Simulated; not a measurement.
# RbZn4As3, r2SCAN: a self-consistent calculation at fixed positions

Program: an electronic-structure code (development build), plane waves with its own PAW datasets. The cell is strained, with displaced atoms. It was generated, and needn't be a real material.

## Input

Lengths are in Å, energies in eV and positions fractional. Keys for the starting density, mixing and convergence are left out.

```yaml
crystal:
  lattice:
    - [4.167018, 0.020888, -0.006775]
    - [0.020888, 4.247146, -0.046689]
    - [-0.016819, -0.1159, 10.068007]
  atoms:
    - { symbol: Rb, position: [0.991107, 0.994713, 0.498736] }
    - { symbol: Zn, position: [0.066048, 0.427053, 0.170973] }
    - { symbol: Zn, position: [0.487775, 0.988027, 0.16025] }
    - { symbol: Zn, position: [0.983393, 0.475369, 0.825589] }
    - { symbol: Zn, position: [0.515476, 0.026315, 0.825786] }
    - { symbol: As, position: [0.472637, 0.477777, 0.313523] }
    - { symbol: As, position: [0.548195, 0.496402, 0.7089] }
    - { symbol: As, position: [0.035502, 0.962188, 0.984641] }
kpoints:
  mp_grid: { grid: [4, 4, 2], shift: [0.0, 0.5, 0.5] }
magnetization:
  spin_polarized: false
scf:
  occupations: { method: fermi_dirac }
  lower_state_search: "off"
hamiltonian:
  pseudopotentials: { kind: paw }
  xc: r2scan
basis:
  ecutwfc: 500
```

## Result

- Free energy: -31176.3180 eV per cell, -3897.0397 eV per atom (its zero depends on the PAW datasets)
- Energy extrapolated to zero smearing: -31176.3171 eV per cell
- Valence electrons: 102
- k-points at the start of the run: 16
- Spin: not polarised

Electrons near each atom are the smooth valence density's integral over a sphere (radii in Å: Rb 1.40, Zn 1.40, As 1.40). The spheres may overlap, only waves up to 11 Å⁻¹ are summed, and the values aren't ionic charges.

| Atom | Electrons |
|---|---|
| Rb 1 | 7.47 |
| Zn 2 | 11.30 |
| Zn 3 | 11.15 |
| Zn 4 | 11.46 |
| Zn 5 | 11.35 |
| As 6 | 14.19 |
| As 7 | 14.42 |
| As 8 | 14.19 |

Long-wave Fourier components of the smooth valence density, as its integral over the cell times exp(-iG·r), in electrons:

| h k l | d, Å | Re | Im |
|---|---|---|---|
| 0 0 1 | 10.066 | 19.0 | 2.59 |
| 0 0 2 | 5.033 | -23.1 | 4.27 |
| 0 1 0 | 4.246 | -5.72 | -5.68 |
| 1 0 0 | 4.167 | -6.84 | -3.51 |
| 0 1 -1 | 3.944 | 16.4 | 0.42 |
| 0 1 1 | 3.881 | 12.5 | 0.10 |
| 1 0 -1 | 3.854 | 22.9 | -5.55 |
| 1 0 1 | 3.846 | 1.62 | -3.11 |
| 0 0 3 | 3.355 | -12.0 | -3.66 |
| 0 1 -2 | 3.282 | 32.0 | 8.91 |
| 1 0 -2 | 3.215 | 31.7 | -3.10 |
| 0 1 2 | 3.210 | 31.7 | 5.74 |
| 1 0 2 | 3.205 | 28.3 | -1.56 |
| 1 1 0 | 2.989 | 0.62 | -0.82 |

This state isn't known to be the ground state.
